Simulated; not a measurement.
# Cd2Ti2In6, a composed functional: a self-consistent calculation at fixed positions

Program: an electronic-structure code (development build), plane waves with its own PAW datasets. The cell is a known structure type with other elements put in, at an estimated volume. It was generated, and needn't be a real material.

## Input

Lengths are in Å, energies in eV and positions fractional. Keys for the starting density, mixing and convergence are left out.

```yaml
crystal:
  lattice:
    - [2.929732, -2.159989, -5.38267]
    - [0.0, 3.639898, -5.38267]
    - [4.27605, 2.159989, 5.38267]
  atoms:
    - { symbol: Cd, position: [0.342, 0.342, 0.026] }
    - { symbol: Cd, position: [0.658, 0.658, 0.974] }
    - { symbol: Ti, position: [0.156, 0.156, 0.468] }
    - { symbol: Ti, position: [0.844, 0.844, 0.532] }
    - { symbol: In, position: [0.54, 0.97, 0.77] }
    - { symbol: In, position: [0.26, 0.54, 0.77] }
    - { symbol: In, position: [0.97, 0.26, 0.77] }
    - { symbol: In, position: [0.46, 0.03, 0.23] }
    - { symbol: In, position: [0.74, 0.46, 0.23] }
    - { symbol: In, position: [0.03, 0.74, 0.23] }
kpoints:
  mp_grid: { grid: [4, 4, 3], shift: [0.0, 0.0, 0.5] }
magnetization:
  spin_polarized: false
scf:
  occupations: { method: fermi_dirac, width: 0.0647 }
  lower_state_search: "off"
hamiltonian:
  pseudopotentials: { kind: paw }
  xc: { exchange: { pbe: 0.21, b88: 0.79 }, correlation: vwn5 }
basis:
  ecutwfc: 420
```

## Result

- Free energy: -55709.1832 eV per cell, -5570.9183 eV per atom (its zero depends on the PAW datasets)
- Energy extrapolated to zero smearing: -55709.1136 eV per cell
- Valence electrons: 142
- k-points at the start of the run: 26
- Spin: not polarised

Electrons near each atom are the smooth valence density's integral over a sphere (radii in Å: Cd 1.40, Ti 1.40, In 1.40). The spheres may overlap, only waves up to 11 Å⁻¹ are summed, and the values aren't ionic charges.

| Atom | Electrons |
|---|---|
| Cd 1 | 19.45 |
| Cd 2 | 19.45 |
| Ti 3 | 11.00 |
| Ti 4 | 11.00 |
| In 5 | 11.80 |
| In 6 | 11.80 |
| In 7 | 11.80 |
| In 8 | 11.80 |
| In 9 | 11.80 |
| In 10 | 11.80 |

Long-wave Fourier components of the smooth valence density, as its integral over the cell times exp(-iG·r), in electrons:

| h k l | d, Å | Re | Im |
|---|---|---|---|
| 0 0 1 | 6.152 | 23.2 | 0.00 |
| 0 1 0 | 5.383 | -8.87 | 0.00 |
| 1 0 0 | 5.383 | -8.87 | 0.00 |
| 1 1 -1 | 5.383 | -8.87 | 0.00 |
| 0 1 -1 | 4.804 | -32.5 | 0.00 |
| 1 0 -1 | 4.804 | -32.5 | 0.00 |
| 1 1 0 | 4.804 | -32.5 | 0.00 |
| 0 1 1 | 3.568 | -22.3 | 0.00 |
| 1 0 1 | 3.568 | -22.3 | 0.00 |
| 1 1 -2 | 3.568 | -22.3 | 0.00 |
| 1 2 -1 | 3.249 | 22.2 | 0.00 |
| 1 -1 0 | 3.249 | 22.2 | 0.00 |
| 2 1 -1 | 3.249 | 22.2 | 0.00 |
| 1 1 1 | 3.087 | -5.31 | 0.00 |

This state isn't known to be the ground state.
